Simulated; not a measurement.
# Cs2ErCl6Na, r2SCAN: a self-consistent calculation at fixed positions

Program: an electronic-structure code (development build), plane waves with its own PAW datasets. The cell is a known structure type with other elements put in, then strained and with its atoms displaced. It was generated, and needn't be a real material.

## Input

Lengths are in Å, energies in eV and positions fractional. Keys for the starting density, mixing and convergence are left out.

```yaml
crystal:
  lattice:
    - [0.06415, 5.572603, 5.203745]
    - [5.380048, -0.096375, 5.36427]
    - [5.231749, 5.584829, 0.051924]
  atoms:
    - { symbol: Cs, position: [0.248899, 0.22724, 0.266571] }
    - { symbol: Cs, position: [0.76154, 0.756001, 0.751749] }
    - { symbol: Er, position: [0.982043, 0.98798, 0.013092] }
    - { symbol: Cl, position: [0.774438, 0.256514, 0.219081] }
    - { symbol: Cl, position: [0.241515, 0.763312, 0.245454] }
    - { symbol: Cl, position: [0.241053, 0.767992, 0.740004] }
    - { symbol: Cl, position: [0.739592, 0.24515, 0.766861] }
    - { symbol: Cl, position: [0.241035, 0.260115, 0.76287] }
    - { symbol: Cl, position: [0.741953, 0.776674, 0.246264] }
    - { symbol: Na, position: [0.480893, 0.494054, 0.510027] }
kpoints:
  mp_grid: { grid: [3, 3, 3], shift: [0.0, 0.5, 0.5] }
magnetization:
  spin_polarized: false
scf:
  occupations: { method: cold, width: 0.0417 }
  lower_state_search: standard
hamiltonian:
  pseudopotentials: { kind: paw }
  xc: r2scan
basis:
  ecutwfc: 500
```

## Result

- Free energy: -31480.9867 eV per cell, -3148.0987 eV per atom (its zero depends on the PAW datasets)
- Energy extrapolated to zero smearing: -31480.9790 eV per cell
- Valence electrons: 91
- k-points at the start of the run: 14
- Spin: not polarised

Electrons near each atom are the smooth valence density's integral over a sphere (radii in Å: Cs 1.40, Er 1.40, Cl 1.28, Na 1.40). The spheres may overlap, only waves up to 11 Å⁻¹ are summed, and the values aren't ionic charges.

| Atom | Electrons |
|---|---|
| Cs 1 | 6.67 |
| Cs 2 | 6.67 |
| Er 3 | 19.93 |
| Cl 4 | 6.26 |
| Cl 5 | 6.23 |
| Cl 6 | 6.26 |
| Cl 7 | 6.23 |
| Cl 8 | 6.24 |
| Cl 9 | 6.31 |
| Na 10 | 8.31 |

Long-wave Fourier components of the smooth valence density, as the integral over the cell of the density times exp(-iG·r), in electrons:

| h k l | d, Å | Re | Im |
|---|---|---|---|
| 0 1 0 | 6.369 | 14.2 | 1.01 |
| 1 1 1 | 6.224 | 10.1 | 1.24 |
| 0 0 1 | 6.131 | 12.7 | -0.91 |
| 1 0 0 | 6.113 | 12.8 | 1.05 |
| 1 0 1 | 5.626 | 25.9 | 3.15 |
| 0 1 1 | 5.270 | 25.7 | -3.26 |
| 1 1 0 | 5.254 | 25.3 | 4.15 |
| 0 1 -1 | 3.878 | 22.8 | 3.14 |
| 1 -1 0 | 3.875 | 23.2 | 0.96 |
| 1 1 2 | 3.818 | 23.0 | -2.14 |
| 2 1 1 | 3.803 | 22.3 | 3.98 |
| 1 2 1 | 3.798 | 22.8 | 6.36 |
| 1 0 -1 | 3.648 | 22.3 | 6.38 |
| 1 -1 1 | 3.396 | 8.30 | -0.56 |

This state isn't known to be the ground state. Spin polarisation was switched off, and a magnetic state may lie much lower.
